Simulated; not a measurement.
# Cl2Y2, PBE: a self-consistent calculation at fixed positions

Program: an electronic-structure code (development build), plane waves with its own PAW datasets. The cell is strained, with displaced atoms. It was generated, and needn't be a real material.

## Input

Lengths are in Å, energies in eV and positions fractional. Keys for the starting density, mixing and convergence are left out.

```yaml
crystal:
  lattice:
    - [3.863976, -0.007822, -0.047356]
    - [-1.938762, 3.326898, -0.029033]
    - [-0.111277, -2.364147, 9.409571]
  atoms:
    - { symbol: Cl, position: [0.366745, 0.768165, 0.18106] }
    - { symbol: Cl, position: [0.602495, 0.17352, 0.83139] }
    - { symbol: "Y", position: [0.181841, 0.375167, 0.639196] }
    - { symbol: "Y", position: [0.798614, 0.578318, 0.356985] }
kpoints:
  mp_grid: { grid: [6, 6, 2], shift: [0.5, 0.0, 0.5] }
magnetization:
  spin_polarized: false
scf:
  occupations: { method: fermi_dirac }
  lower_state_search: "off"
hamiltonian:
  pseudopotentials: { kind: paw }
  xc: pbe
basis:
  ecutwfc: 420
```

## Result

- Free energy: -9862.1672 eV per cell, -2465.5418 eV per atom (its zero depends on the PAW datasets)
- Energy extrapolated to zero smearing: -9862.0725 eV per cell
- Valence electrons: 36
- k-points at the start of the run: 36
- Spin: not polarised

Electrons near each atom are the smooth valence density's integral over a sphere (radii in Å: Cl 1.28, Y 1.40). The spheres may overlap, only waves up to 11 Å⁻¹ are summed, and the values aren't ionic charges.

| Atom | Electrons |
|---|---|
| Cl 1 | 6.25 |
| Cl 2 | 6.21 |
| Y 3 | 8.78 |
| Y 4 | 8.82 |

Long-wave Fourier components of the smooth valence density, as its integral over the cell times exp(-iG·r), in electrons:

| h k l | d, Å | Re | Im |
|---|---|---|---|
| 0 0 1 | 9.369 | -6.69 | -0.37 |
| 0 0 2 | 4.684 | -8.93 | 0.46 |
| 1 -1 0 | 3.325 | -3.79 | 0.33 |
| 0 1 -1 | 3.311 | -5.02 | -1.20 |
| 1 0 0 | 3.295 | -1.71 | -0.31 |
| 1 0 -1 | 3.270 | -8.70 | -0.24 |
| 1 -1 1 | 3.251 | -9.83 | 0.69 |
| 0 1 0 | 3.210 | -6.63 | -0.88 |
| 0 0 3 | 3.123 | 2.29 | 1.21 |
| 0 1 -2 | 3.041 | 1.20 | -0.80 |
| 1 -1 -1 | 3.027 | 0.05 | -0.29 |
| 1 0 1 | 2.969 | -1.36 | -0.01 |
| 1 0 -2 | 2.915 | 15.0 | 1.46 |
| 1 -1 2 | 2.869 | 14.7 | -1.51 |

This state isn't known to be the ground state.
